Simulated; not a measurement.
# TeNi3O6, PBE: a self-consistent calculation at fixed positions

Program: an electronic-structure code (development build), plane waves with its own PAW datasets. The cell is strained, with displaced atoms. It was generated, and needn't be a real material.

## Input

Lengths are in Å, energies in eV and positions fractional. Keys for the starting density, mixing and convergence are left out.

```yaml
crystal:
  lattice:
    - [5.254224, 0.000661, -0.000501]
    - [-2.626539, 4.549887, 0.000256]
    - [-2.627371, 1.516414, 4.729591]
  atoms:
    - { symbol: Te, position: [0.150254, 0.880783, 0.476365] }
    - { symbol: Ni, position: [0.669818, 0.414844, 0.001722] }
    - { symbol: Ni, position: [0.33919, 0.684477, 0.034061] }
    - { symbol: O, position: [0.442187, 0.25777, 0.265951] }
    - { symbol: O, position: [0.713927, 0.863749, 0.316759] }
    - { symbol: O, position: [0.080009, 0.546724, 0.278871] }
    - { symbol: Ni, position: [0.833496, 0.107782, 0.555001] }
    - { symbol: O, position: [0.53231, 0.763824, 0.774221] }
    - { symbol: O, position: [0.240929, 0.038083, 0.77196] }
    - { symbol: O, position: [0.950913, 0.495345, 0.680839] }
kpoints:
  mp_grid: { grid: [4, 4, 4], shift: [0.0, 0.0, 0.0] }
magnetization:
  spin_polarized: true
  magnetic_field: 25.78
scf:
  occupations: { method: fermi_dirac }
hamiltonian:
  pseudopotentials: { kind: paw }
  xc: pbe
basis:
  ecutwfc: 420
```

## Result

- Free energy: -27894.1326 eV per cell, -2789.4133 eV per atom (its zero depends on the PAW datasets)
- Energy extrapolated to zero smearing: -27894.0869 eV per cell
- Valence electrons: 106
- k-points at the start of the run: 36
- Spin: collinear
- Total spin moment of the cell: about 2.0 μB

Electrons near each atom are the smooth valence density's integral over a sphere (radii in Å: Te 1.40, Ni 1.38, O 0.95). The spheres may overlap, only waves up to 11 Å⁻¹ are summed, and the values aren't ionic charges. The spin moments are the program's own, from other spheres that don't overlap.

| Atom | Electrons | Spin moment, μB |
|---|---|---|
| Te 1 | 14.93 | -0.01 |
| Ni 2 | 17.51 | 1.36 |
| Ni 3 | 18.04 | -1.14 |
| O 4 | 5.63 | 0.06 |
| O 5 | 5.67 | 0.05 |
| O 6 | 5.58 | 0.13 |
| Ni 7 | 17.70 | 1.39 |
| O 8 | 5.72 | 0.08 |
| O 9 | 5.71 | 0.03 |
| O 10 | 5.74 | -0.01 |

Long-wave Fourier components of the smooth valence density, as its integral over the cell times exp(-iG·r), in electrons:

| h k l | d, Å | Re | Im |
|---|---|---|---|
| 0 0 1 | 4.729 | -0.24 | 0.02 |
| 1 0 0 | 4.333 | -2.33 | 2.43 |
| 0 1 0 | 4.333 | -0.43 | 8.65 |
| 1 -1 -1 | 4.333 | -0.42 | -5.41 |
| 1 0 -1 | 3.831 | -25.4 | -9.69 |
| 0 1 1 | 3.830 | -31.5 | 13.2 |
| 1 -1 0 | 3.829 | -15.1 | 0.57 |
| 1 -1 -2 | 2.798 | -19.7 | -8.50 |
| 0 1 -1 | 2.797 | -32.9 | 0.43 |
| 1 0 1 | 2.797 | -30.9 | -1.27 |
| 1 1 0 | 2.627 | 29.7 | -5.80 |
| 2 -1 -1 | 2.627 | 32.5 | 9.05 |
| 1 -2 -1 | 2.627 | 28.2 | 15.4 |
| 1 0 -2 | 2.408 | -5.16 | 9.84 |

This state isn't known to be the ground state.
